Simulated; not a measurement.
# Mg2Bi2Ca, HSE06: a self-consistent calculation at fixed positions

Program: an electronic-structure code (development build), plane waves with its own PAW datasets. The cell matches entry 7221203 of the Crystallography Open Database, at 1.002 times its volume per atom.

## Input

Lengths are in Å, energies in eV and positions fractional. Keys for the starting density, mixing and convergence are left out.

```yaml
crystal:
  lattice:
    - [2.366611, 4.099091, 0.0]
    - [-2.366611, 4.099091, 0.0]
    - [0.0, 0.0, 7.685233]
  atoms:
    - { symbol: Mg, position: [0.3333, 0.3334, 0.6299] }
    - { symbol: Mg, position: [0.6667, 0.6666, 0.3701] }
    - { symbol: Bi, position: [0.3333, 0.3334, 0.2422] }
    - { symbol: Bi, position: [0.6667, 0.6666, 0.7578] }
    - { symbol: Ca, position: [0.0, 0.0, 0.0] }
kpoints:
  mp_grid: { grid: [3, 3, 1], shift: [0, 0, 0] }
magnetization:
  spin_polarized: false
scf:
  occupations: { method: fermi_dirac }
hamiltonian:
  pseudopotentials: { kind: paw }
  xc: hse06
basis:
  ecutwfc: 420
```

## Result

The hybrid ran on the mesh above. Its free energy and density were then corrected to a 5×5×3 mesh, by adding the change that a PBE run showed between the two meshes.

- Free energy: -30469.7963 eV per cell, -6093.9593 eV per atom (its zero depends on the PAW datasets)
- Valence electrons: 60
- k-points at the start of the run: 4
- Spin: not polarised

Electrons near each atom are the smooth valence density's integral over a sphere (radii in Å: Mg 1.40, Bi 1.40, Ca 1.40). The spheres may overlap, only waves up to 11 Å⁻¹ are summed, and the values aren't ionic charges.

| Atom | Electrons |
|---|---|
| Mg 1 | 8.86 |
| Mg 2 | 8.86 |
| Bi 3 | 13.07 |
| Bi 4 | 13.07 |
| Ca 5 | 8.33 |

Long-wave Fourier components of the smooth valence density, as its integral over the cell times exp(-iG·r), in electrons:

| h k l | d, Å | Re | Im |
|---|---|---|---|
| 0 0 1 | 7.685 | -2.54 | 0.00 |
| 1 0 0 | 4.099 | -11.6 | 0.00 |
| 1 1 0 | 4.099 | -11.6 | 0.00 |
| 0 1 0 | 4.099 | -11.6 | 0.00 |
| 0 0 2 | 3.843 | -14.3 | 0.00 |
| 1 0 1 | 3.617 | 4.20 | 0.00 |
| 1 0 -1 | 3.617 | 18.0 | 0.00 |
| 1 1 1 | 3.617 | 18.0 | 0.00 |
| 1 1 -1 | 3.617 | 4.20 | 0.00 |
| 0 1 1 | 3.617 | 4.21 | 0.00 |
| 0 1 -1 | 3.617 | 18.0 | 0.00 |
| 1 0 2 | 2.803 | -0.13 | 0.00 |
| 1 0 -2 | 2.803 | 26.0 | 0.00 |
| 1 1 2 | 2.803 | 26.0 | 0.00 |

This state isn't known to be the ground state.
